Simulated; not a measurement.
# Ge2Mn2O2As2, PBEsol: a self-consistent calculation at fixed positions

Program: an electronic-structure code (development build), plane waves with its own PAW datasets. The cell is a known structure type with other elements put in, then strained and with its atoms displaced. It was generated, and needn't be a real material.

## Input

Lengths are in Å, energies in eV and positions fractional. Keys for the starting density, mixing and convergence are left out.

```yaml
crystal:
  lattice:
    - [3.887432, 0.021069, -0.006403]
    - [0.021069, 3.847054, 0.024505]
    - [-0.013811, 0.052852, 8.2561]
  atoms:
    - { symbol: Ge, position: [0.260541, 0.232547, 0.14153] }
    - { symbol: Ge, position: [0.737551, 0.748836, 0.867604] }
    - { symbol: Mn, position: [0.744068, 0.236735, 0.498337], spin: 4.5, spin_axis: [0.4463, 0.00816, 0.89485] }
    - { symbol: Mn, position: [0.250833, 0.758194, 0.492534], spin: 4.5, spin_axis: [0.44811, -0.0033, -0.89397] }
    - { symbol: O, position: [0.76572, 0.234955, 0.003542] }
    - { symbol: O, position: [0.241795, 0.748698, 6.2e-05] }
    - { symbol: As, position: [0.246786, 0.262697, 0.649863] }
    - { symbol: As, position: [0.772445, 0.752927, 0.336768] }
kpoints:
  mp_grid: { grid: [5, 5, 2], shift: [0.5, 0.0, 0.5] }
magnetization:
  noncollinear: true
  spin_orbit: false
scf:
  occupations: { method: fermi_dirac }
hamiltonian:
  pseudopotentials: { kind: paw }
  xc: pbesol
basis:
  ecutwfc: 420
```

## Result

- Free energy: -26989.8806 eV per cell, -3373.7351 eV per atom (its zero depends on the PAW datasets)
- Energy extrapolated to zero smearing: -26989.8236 eV per cell
- Valence electrons: 100
- k-points at the start of the run: 25
- Spin: spinor wavefunctions
- Total spin moment of the cell: about (4.0, 0.0, 0.1) μB

Electrons near each atom are the smooth valence density's integral over a sphere (radii in Å: Ge 1.40, Mn 1.40, O 0.95, As 1.40). The spheres may overlap, only waves up to 11 Å⁻¹ are summed, and the values aren't ionic charges. The spin moments are the program's own, under a smooth weight round each atom that overlaps its neighbours', so an atom can show some of a neighbour's spin and they needn't add up to the total.

| Atom | Electrons | Spin moment (x, y, z), μB |
|---|---|---|
| Ge 1 | 12.56 | 0.01, 0.00, 0.00 |
| Ge 2 | 12.57 | 0.01, 0.00, 0.00 |
| Mn 3 | 14.91 | 1.84, 0.02, 1.18 |
| Mn 4 | 14.94 | 1.82, 0.00, -1.14 |
| O 5 | 5.52 | 0.03, 0.00, -0.01 |
| O 6 | 5.52 | 0.03, 0.00, 0.01 |
| As 7 | 14.47 | 0.00, 0.00, 0.00 |
| As 8 | 14.46 | 0.00, 0.00, 0.00 |

Long-wave Fourier components of the smooth valence density, as its integral over the cell times exp(-iG·r), in electrons:

| h k l | d, Å | Re | Im |
|---|---|---|---|
| 0 0 1 | 8.256 | -15.2 | -2.08 |
| 0 0 2 | 4.128 | 22.0 | 0.59 |
| 1 0 0 | 3.887 | 0.56 | -0.15 |
| 0 1 0 | 3.847 | 2.42 | 0.15 |
| 1 0 -1 | 3.522 | -2.90 | 2.46 |
| 1 0 1 | 3.512 | 1.48 | 0.04 |
| 0 1 1 | 3.504 | 2.81 | -0.62 |
| 0 1 -1 | 3.470 | -2.89 | 3.10 |
| 1 0 -2 | 2.835 | 34.8 | -1.30 |
| 0 1 2 | 2.832 | -35.2 | -0.58 |
| 1 0 2 | 2.825 | -35.2 | 0.48 |
| 0 1 -2 | 2.796 | 38.2 | -0.37 |
| 0 0 3 | 2.752 | -8.27 | 1.69 |
| 1 1 0 | 2.749 | -9.11 | 1.77 |

This state isn't known to be the ground state.
